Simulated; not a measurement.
# TeCs2Br6, LDA: a self-consistent calculation at fixed positions

Program: an electronic-structure code (development build), plane waves with its own PAW datasets. The cell is a known structure type with other elements put in, at an estimated volume. It was generated, and needn't be a real material.

## Input

Lengths are in Å, energies in eV and positions fractional. Keys for the starting density, mixing and convergence are left out.

```yaml
crystal:
  lattice:
    - [0.0, 5.489138, 5.489138]
    - [5.489138, 0.0, 5.489138]
    - [5.489138, 5.489138, 0.0]
  atoms:
    - { symbol: Te, position: [0.0, 0.0, 0.0] }
    - { symbol: Cs, position: [0.25, 0.25, 0.25] }
    - { symbol: Cs, position: [0.75, 0.75, 0.75] }
    - { symbol: Br, position: [0.76, 0.24, 0.24] }
    - { symbol: Br, position: [0.24, 0.76, 0.24] }
    - { symbol: Br, position: [0.24, 0.76, 0.76] }
    - { symbol: Br, position: [0.76, 0.24, 0.76] }
    - { symbol: Br, position: [0.24, 0.24, 0.76] }
    - { symbol: Br, position: [0.76, 0.76, 0.24] }
kpoints:
  mp_grid: { grid: [3, 3, 3], shift: [0.0, 0.0, 0.0] }
magnetization:
  spin_polarized: false
scf:
  occupations: { method: fermi_dirac }
  lower_state_search: "off"
hamiltonian:
  pseudopotentials: { kind: paw }
  xc: lda
basis:
  ecutwfc: 420
```

## Result

- Free energy: -34009.6808 eV per cell, -3778.8534 eV per atom (its zero depends on the PAW datasets)
- Energy extrapolated to zero smearing: -34009.6808 eV per cell
- Valence electrons: 76
- k-points at the start of the run: 4
- Spin: not polarised

Electrons near each atom are the smooth valence density's integral over a sphere (radii in Å: Te 1.40, Cs 1.40, Br 1.40). The spheres may overlap, only waves up to 11 Å⁻¹ are summed, and the values aren't ionic charges.

| Atom | Electrons |
|---|---|
| Te 1 | 13.98 |
| Cs 2 | 6.66 |
| Cs 3 | 6.66 |
| Br 4 | 6.05 |
| Br 5 | 6.05 |
| Br 6 | 6.05 |
| Br 7 | 6.05 |
| Br 8 | 6.05 |
| Br 9 | 6.05 |

Long-wave Fourier components of the smooth valence density, as its integral over the cell times exp(-iG·r), in electrons:

| h k l | d, Å | Re | Im |
|---|---|---|---|
| 0 0 1 | 6.338 | 15.9 | 0.00 |
| 0 1 0 | 6.338 | 15.9 | 0.00 |
| 1 0 0 | 6.338 | 15.9 | 0.00 |
| 1 1 1 | 6.338 | 15.9 | 0.00 |
| 0 1 1 | 5.489 | 11.6 | 0.00 |
| 1 0 1 | 5.489 | 11.6 | 0.00 |
| 1 1 0 | 5.489 | 11.6 | 0.00 |
| 0 1 -1 | 3.881 | 11.8 | 0.00 |
| 1 0 -1 | 3.881 | 11.8 | 0.00 |
| 1 1 2 | 3.881 | 11.8 | 0.00 |
| 1 2 1 | 3.881 | 11.8 | 0.00 |
| 1 -1 0 | 3.881 | 11.8 | 0.00 |
| 2 1 1 | 3.881 | 11.8 | 0.00 |
| 0 1 2 | 3.310 | 9.53 | 0.00 |

This state isn't known to be the ground state.
